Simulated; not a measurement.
# Cu4Si2, PBE: a self-consistent calculation at fixed positions

Program: an electronic-structure code (development build), plane waves with its own PAW datasets. The cell is a known structure type with other elements put in, at an estimated volume. It was generated, and needn't be a real material.

## Input

Lengths are in Å, energies in eV and positions fractional. Keys for the starting density, mixing and convergence are left out.

```yaml
crystal:
  lattice:
    - [-2.014751, 3.231745, 3.409494]
    - [4.029502, 0.0, 0.0]
    - [2.014751, 3.231745, -3.409494]
  atoms:
    - { symbol: Cu, position: [0.2165, 0.1659, 0.8847] }
    - { symbol: Cu, position: [0.6153, 0.1659, 0.2835] }
    - { symbol: Cu, position: [0.7835, 0.8341, 0.1153] }
    - { symbol: Cu, position: [0.3847, 0.8341, 0.7165] }
    - { symbol: Si, position: [0.7883, 0.5383, 0.7117] }
    - { symbol: Si, position: [0.2117, 0.4617, 0.2883] }
kpoints:
  mp_grid: { grid: [4, 5, 4], shift: [0.0, 0.0, 0.0] }
magnetization:
  spin_polarized: false
scf:
  occupations: { method: fermi_dirac }
  lower_state_search: "off"
hamiltonian:
  pseudopotentials: { kind: paw }
  xc: pbe
basis:
  ecutwfc: 420
```

## Result

- Free energy: -27770.0422 eV per cell, -4628.3404 eV per atom (its zero depends on the PAW datasets)
- Energy extrapolated to zero smearing: -27770.0018 eV per cell
- Valence electrons: 84
- k-points at the start of the run: 27
- Spin: not polarised

Electrons near each atom are the smooth valence density's integral over a sphere (radii in Å: Cu 1.40, Si 1.40). The spheres may overlap, only waves up to 11 Å⁻¹ are summed, and the values aren't ionic charges.

| Atom | Electrons |
|---|---|
| Cu 1 | 18.61 |
| Cu 2 | 18.61 |
| Cu 3 | 18.61 |
| Cu 4 | 18.61 |
| Si 5 | 2.90 |
| Si 6 | 2.90 |

Long-wave Fourier components of the smooth valence density, as its integral over the cell times exp(-iG·r), in electrons:

| h k l | d, Å | Re | Im |
|---|---|---|---|
| 0 0 1 | 4.691 | 17.1 | 0.00 |
| 1 0 0 | 4.691 | -17.1 | 0.00 |
| 0 1 0 | 3.469 | 28.3 | 0.00 |
| 1 -1 -1 | 3.469 | 28.3 | 0.00 |
| 1 0 -1 | 3.409 | -27.7 | 0.00 |
| 1 0 1 | 3.232 | 45.8 | 0.00 |
| 0 1 -1 | 2.414 | 14.4 | 0.00 |
| 1 1 0 | 2.414 | -14.4 | 0.00 |
| 1 -1 -2 | 2.414 | 14.4 | 0.00 |
| 2 -1 -1 | 2.414 | -14.4 | 0.00 |
| 0 1 2 | 2.365 | 21.4 | 0.00 |
| 1 1 1 | 2.365 | 21.4 | 0.00 |
| 1 -1 1 | 2.365 | 21.4 | 0.00 |
| 2 -1 0 | 2.365 | 21.4 | 0.00 |

This state isn't known to be the ground state.
